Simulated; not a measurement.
# N3HBe4Ca2, a composed functional: a self-consistent calculation at fixed positions

Program: an electronic-structure code (development build), plane waves with its own PAW datasets. The cell is a crystal's, with a point defect. It was generated, and needn't be a real material.

## Input

Lengths are in Å, energies in eV and positions fractional. Keys for the starting density, mixing and convergence are left out.

```yaml
crystal:
  lattice:
    - [-2.754487, 2.752913, 3.530275]
    - [2.770522, -2.811497, 3.590597]
    - [2.798113, 2.855124, -3.577634]
  atoms:
    - { symbol: "N", position: [0.320848, 0.834969, 0.144618] }
    - { symbol: "N", position: [0.85773, 0.688099, 0.518465] }
    - { symbol: "N", position: [0.696477, 0.21961, 0.887189] }
    - { symbol: H, position: [0.181658, 0.323741, 0.498524] }
    - { symbol: Be, position: [0.898196, 0.408235, 0.279493] }
    - { symbol: Be, position: [0.371672, 0.12664, 0.49799] }
    - { symbol: Be, position: [0.118677, 0.609568, 0.722336] }
    - { symbol: Be, position: [0.626675, 0.877937, 0.50337] }
    - { symbol: Ca, position: [0.245118, 0.249033, 0.972386] }
    - { symbol: Ca, position: [0.735222, 0.748771, 0.995852] }
kpoints:
  mp_grid: { grid: [4, 4, 5], shift: [0.0, 0.0, 0.5] }
magnetization:
  spin_polarized: false
scf:
  occupations: { method: fermi_dirac, width: 0.0467 }
  lower_state_search: "off"
hamiltonian:
  pseudopotentials: { kind: paw }
  xc:
    exchange: { pbe: { weight: 1.0, kappa: 1.177, mu: 0.1731 } }
    correlation: pbesol
basis:
  ecutwfc: 420
```

## Result

- Free energy: -5157.2423 eV per cell, -515.7242 eV per atom (its zero depends on the PAW datasets)
- Energy extrapolated to zero smearing: -5157.2356 eV per cell
- Valence electrons: 44
- k-points at the start of the run: 42
- Spin: not polarised

Electrons near each atom are the smooth valence density's integral over a sphere (radii in Å: N 1.02, H 0.66, Be 1.31, Ca 1.40). The spheres may overlap, only waves up to 11 Å⁻¹ are summed, and the values aren't ionic charges.

| Atom | Electrons |
|---|---|
| N 1 | 4.94 |
| N 2 | 5.09 |
| N 3 | 4.94 |
| H 4 | 0.70 |
| Be 5 | 3.73 |
| Be 6 | 2.79 |
| Be 7 | 3.46 |
| Be 8 | 3.07 |
| Ca 9 | 8.56 |
| Ca 10 | 8.55 |

Long-wave Fourier components of the smooth valence density, as its integral over the cell times exp(-iG·r), in electrons:

| h k l | d, Å | Re | Im |
|---|---|---|---|
| 0 1 -1 | 4.441 | -2.25 | -2.81 |
| 0 1 0 | 4.396 | 0.74 | 2.86 |
| 1 0 -1 | 4.376 | -0.84 | -2.60 |
| 1 0 0 | 4.370 | -0.47 | 2.68 |
| 0 0 1 | 3.982 | 12.1 | 1.29 |
| 1 -1 0 | 3.920 | 6.01 | -3.27 |
| 1 1 -1 | 3.560 | 2.76 | -1.47 |
| 1 -1 1 | 2.804 | 4.44 | 4.06 |
| 1 -1 -1 | 2.784 | 3.78 | 0.60 |
| 1 1 -2 | 2.665 | -10.4 | 1.39 |
| 0 2 -1 | 2.655 | -14.6 | 4.55 |
| 1 1 0 | 2.643 | -10.1 | -0.79 |
| 2 0 -1 | 2.616 | -15.4 | -2.66 |
| 0 1 -2 | 2.385 | -7.84 | 1.75 |

This state isn't known to be the ground state.
